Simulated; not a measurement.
# AlI, PBE: a self-consistent calculation at fixed positions

Program: an electronic-structure code (development build), plane waves with its own PAW datasets. The cell is a crystal's, with a point defect. It was generated, and needn't be a real material.

## Input

Lengths are in Å, energies in eV and positions fractional. Keys for the starting density, mixing and convergence are left out.

```yaml
crystal:
  lattice:
    - [3.892239, -0.010895, -0.019723]
    - [-0.010895, 3.897908, -0.000466]
    - [-0.019723, -0.000466, 3.896082]
  atoms:
    - { symbol: Al, position: [0.948346, 0.958447, 0.036889] }
    - { symbol: I, position: [0.511864, 0.372494, 0.553687] }
kpoints:
  mp_grid: { grid: [5, 5, 5], shift: [0.0, 0.5, 0.5] }
magnetization:
  spin_polarized: false
scf:
  occupations: { method: methfessel_paxton, width: 0.0931 }
  lower_state_search: "off"
hamiltonian:
  pseudopotentials: { kind: paw }
  xc: pbe
basis:
  ecutwfc: 420
```

## Result

- Free energy: -8050.1055 eV per cell, -4025.0528 eV per atom (its zero depends on the PAW datasets)
- Energy extrapolated to zero smearing: -8050.1054 eV per cell
- Valence electrons: 20
- k-points at the start of the run: 63
- Spin: not polarised

Electrons near each atom are the smooth valence density's integral over a sphere (radii in Å: Al 1.40, I 1.40). The spheres may overlap, only waves up to 11 Å⁻¹ are summed, and the values aren't ionic charges.

| Atom | Electrons |
|---|---|
| Al 1 | 1.64 |
| I 2 | 15.08 |

Long-wave Fourier components of the smooth valence density, as the integral over the cell of the density times exp(-iG·r), in electrons:

| h k l | d, Å | Re | Im |
|---|---|---|---|
| 0 1 0 | 3.898 | -7.53 | -8.50 |
| 0 0 1 | 3.896 | -10.5 | 3.81 |
| 1 0 0 | 3.892 | -11.2 | 1.22 |
| 1 0 -1 | 2.768 | 9.34 | 2.59 |
| 1 -1 0 | 2.762 | 6.27 | -7.23 |
| 0 1 -1 | 2.756 | 4.15 | 8.66 |
| 0 1 1 | 2.755 | 8.66 | 4.22 |
| 1 1 0 | 2.747 | 7.20 | 6.36 |
| 1 0 1 | 2.740 | 8.80 | -3.73 |
| 1 -1 -1 | 2.261 | -6.42 | 3.83 |
| 1 1 -1 | 2.253 | -3.62 | -6.51 |
| 1 -1 1 | 2.246 | -2.62 | 6.94 |
| 1 1 1 | 2.237 | -6.84 | -2.81 |
| 0 2 0 | 1.949 | -0.29 | 6.16 |

This state isn't known to be the ground state.
